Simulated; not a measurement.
# Sr8F15, PBE: a self-consistent calculation at fixed positions

Program: an electronic-structure code (development build), plane waves with its own PAW datasets. The cell is a crystal's, with a point defect. It was generated, and needn't be a real material.

## Input

Lengths are in Å, energies in eV and positions fractional. Keys for the starting density, mixing and convergence are left out.

```yaml
crystal:
  lattice:
    - [0.0, 5.82306013, 5.82306013]
    - [5.82306013, 0.0, 5.82306013]
    - [5.82306013, 5.82306013, 0.0]
  atoms:
    - { symbol: Sr, position: [0.0, 0.0, 0.0], spin: 0.25 }
    - { symbol: Sr, position: [0.0, 0.0, 0.5], spin: 0.25 }
    - { symbol: Sr, position: [0.0, 0.5, 0.0], spin: 0.25 }
    - { symbol: Sr, position: [0.0, 0.5, 0.5] }
    - { symbol: Sr, position: [0.5, 0.0, 0.0], spin: 0.25 }
    - { symbol: Sr, position: [0.5, 0.0, 0.5] }
    - { symbol: Sr, position: [0.5, 0.5, 0.0] }
    - { symbol: Sr, position: [0.5, 0.5, 0.5] }
    - { symbol: F, position: [0.125, 0.125, 0.125] }
    - { symbol: F, position: [0.125, 0.125, 0.625] }
    - { symbol: F, position: [0.125, 0.625, 0.125] }
    - { symbol: F, position: [0.125, 0.625, 0.625] }
    - { symbol: F, position: [0.625, 0.125, 0.125] }
    - { symbol: F, position: [0.625, 0.125, 0.625] }
    - { symbol: F, position: [0.625, 0.625, 0.125] }
    - { symbol: F, position: [0.625, 0.625, 0.625] }
    - { symbol: F, position: [0.375, 0.375, 0.375] }
    - { symbol: F, position: [0.375, 0.375, 0.875] }
    - { symbol: F, position: [0.375, 0.875, 0.375] }
    - { symbol: F, position: [0.375, 0.875, 0.875] }
    - { symbol: F, position: [0.875, 0.375, 0.375] }
    - { symbol: F, position: [0.875, 0.375, 0.875] }
    - { symbol: F, position: [0.875, 0.875, 0.375] }
kpoints:
  mp_grid: { grid: [3, 3, 3], shift: [0.0, 0.0, 0.0] }
magnetization:
  spin_polarized: true
scf:
  occupations: { method: fermi_dirac }
hamiltonian:
  pseudopotentials: { kind: paw }
  xc: pbe
basis:
  ecutwfc: 420
```

## Result

- Free energy: -40525.4619 eV per cell, -1761.9766 eV per atom (its zero depends on the PAW datasets)
- Energy extrapolated to zero smearing: -40525.4574 eV per cell
- Valence electrons: 185
- k-points at the start of the run: 4
- Spin: collinear
- Total spin moment of the cell: about 1.0 μB

Electrons near each atom are the smooth valence density's integral over a sphere (radii in Å: Sr 1.40, F 0.96). The spheres may overlap, only waves up to 11 Å⁻¹ are summed, and the values aren't ionic charges. The spin moments are the program's own, from other spheres that don't overlap.

| Atom | Electrons | Spin moment, μB |
|---|---|---|
| Sr 1 | 8.04 | 0.02 |
| Sr 2 | 8.04 | 0.02 |
| Sr 3 | 8.04 | 0.02 |
| Sr 4 | 8.05 | 0.00 |
| Sr 5 | 8.04 | 0.02 |
| Sr 6 | 8.05 | 0.00 |
| Sr 7 | 8.05 | 0.00 |
| Sr 8 | 8.05 | 0.00 |
| F 9 | 6.72 | 0.01 |
| F 10 | 6.72 | 0.01 |
| F 11 | 6.72 | 0.01 |
| F 12 | 6.72 | 0.01 |
| F 13 | 6.72 | 0.01 |
| F 14 | 6.72 | 0.01 |
| F 15 | 6.72 | 0.01 |
| F 16 | 6.72 | 0.00 |
| F 17 | 6.72 | 0.00 |
| F 18 | 6.72 | 0.00 |
| F 19 | 6.72 | 0.00 |
| F 20 | 6.72 | 0.00 |
| F 21 | 6.72 | 0.00 |
| F 22 | 6.72 | 0.00 |
| F 23 | 6.72 | 0.00 |

Long-wave Fourier components of the smooth valence density, as its integral over the cell times exp(-iG·r), in electrons:

| h k l | d, Å | Re | Im |
|---|---|---|---|
| 0 0 1 | 6.724 | -4.72 | -4.71 |
| 0 1 0 | 6.724 | -4.72 | -4.71 |
| 1 0 0 | 6.724 | -4.72 | -4.71 |
| 1 1 1 | 6.724 | 4.72 | -4.71 |
| 0 1 1 | 5.823 | 0.00 | -6.58 |
| 1 0 1 | 5.823 | 0.00 | -6.58 |
| 1 1 0 | 5.823 | 0.00 | -6.58 |
| 0 1 -1 | 4.117 | -6.14 | 0.00 |
| 1 0 -1 | 4.117 | -6.14 | 0.00 |
| 1 1 2 | 4.117 | 6.14 | 0.00 |
| 1 -1 0 | 4.117 | -6.14 | 0.00 |
| 1 2 1 | 4.117 | 6.14 | 0.00 |
| 2 1 1 | 4.117 | 6.14 | 0.00 |
| 0 1 2 | 3.511 | 4.12 | -4.15 |

This state isn't known to be the ground state.
